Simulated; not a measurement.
# I3CsGe, r2SCAN: a self-consistent calculation at fixed positions

Program: an electronic-structure code (development build), plane waves with its own PAW datasets. The cell is a known structure type with other elements put in, at an estimated volume, with no exact symmetry. It was generated, and needn't be a real material.

## Input

Lengths are in Å, energies in eV and positions fractional. Keys for the starting density, mixing and convergence are left out.

```yaml
crystal:
  lattice:
    - [4.17987431, 2.45334419, 3.40863226]
    - [-4.27100848, 2.51884507, 3.47163447]
    - [0.01115864, -4.88052973, 3.37759246]
  atoms:
    - { symbol: I, position: [0.475029, 0.976542, 0.476881] }
    - { symbol: I, position: [0.471349, 0.532294, 0.039763] }
    - { symbol: I, position: [0.003926, 0.463573, 0.561753] }
    - { symbol: Cs, position: [0.061704, 0.999787, 0.945905] }
    - { symbol: Ge, position: [0.518403, 0.586795, 0.5759] }
kpoints:
  mp_grid: { grid: [3, 3, 3], shift: [0.0, 0.5, 0.0] }
magnetization:
  spin_polarized: false
scf:
  occupations: { method: fermi_dirac }
  lower_state_search: "off"
hamiltonian:
  pseudopotentials: { kind: paw }
  xc: r2scan
basis:
  ecutwfc: 500
```

## Result

- Free energy: -32576.9702 eV per cell, -6515.3940 eV per atom (its zero depends on the PAW datasets)
- Energy extrapolated to zero smearing: -32576.9702 eV per cell
- Valence electrons: 74
- k-points at the start of the run: 14
- Spin: not polarised

Electrons near each atom are the smooth valence density's integral over a sphere (radii in Å: I 1.40, Cs 1.40, Ge 1.40). The spheres may overlap, only waves up to 11 Å⁻¹ are summed, and the values aren't ionic charges.

| Atom | Electrons |
|---|---|
| I 1 | 15.19 |
| I 2 | 15.11 |
| I 3 | 15.10 |
| Cs 4 | 6.68 |
| Ge 5 | 12.69 |

Long-wave Fourier components of the smooth valence density, as its integral over the cell times exp(-iG·r), in electrons:

| h k l | d, Å | Re | Im |
|---|---|---|---|
| 0 1 0 | 6.052 | -18.4 | 8.20 |
| 0 0 1 | 5.934 | -18.7 | 7.64 |
| 1 0 0 | 5.925 | -20.5 | -6.31 |
| 0 1 -1 | 4.274 | 0.59 | 4.40 |
| 1 1 0 | 4.243 | 1.47 | -15.5 |
| 1 -1 0 | 4.225 | 1.33 | 10.6 |
| 1 0 -1 | 4.218 | 3.25 | -9.08 |
| 0 1 1 | 4.201 | -0.60 | -7.96 |
| 1 0 1 | 4.168 | 1.87 | 3.30 |
| 1 1 -1 | 3.485 | 24.5 | 10.0 |
| 1 -1 1 | 3.447 | 25.0 | -3.22 |
| 1 -1 -1 | 3.436 | 27.9 | -3.95 |
| 1 1 1 | 3.419 | 31.3 | 8.90 |
| 0 2 0 | 3.026 | 35.8 | -5.01 |

This state isn't known to be the ground state.
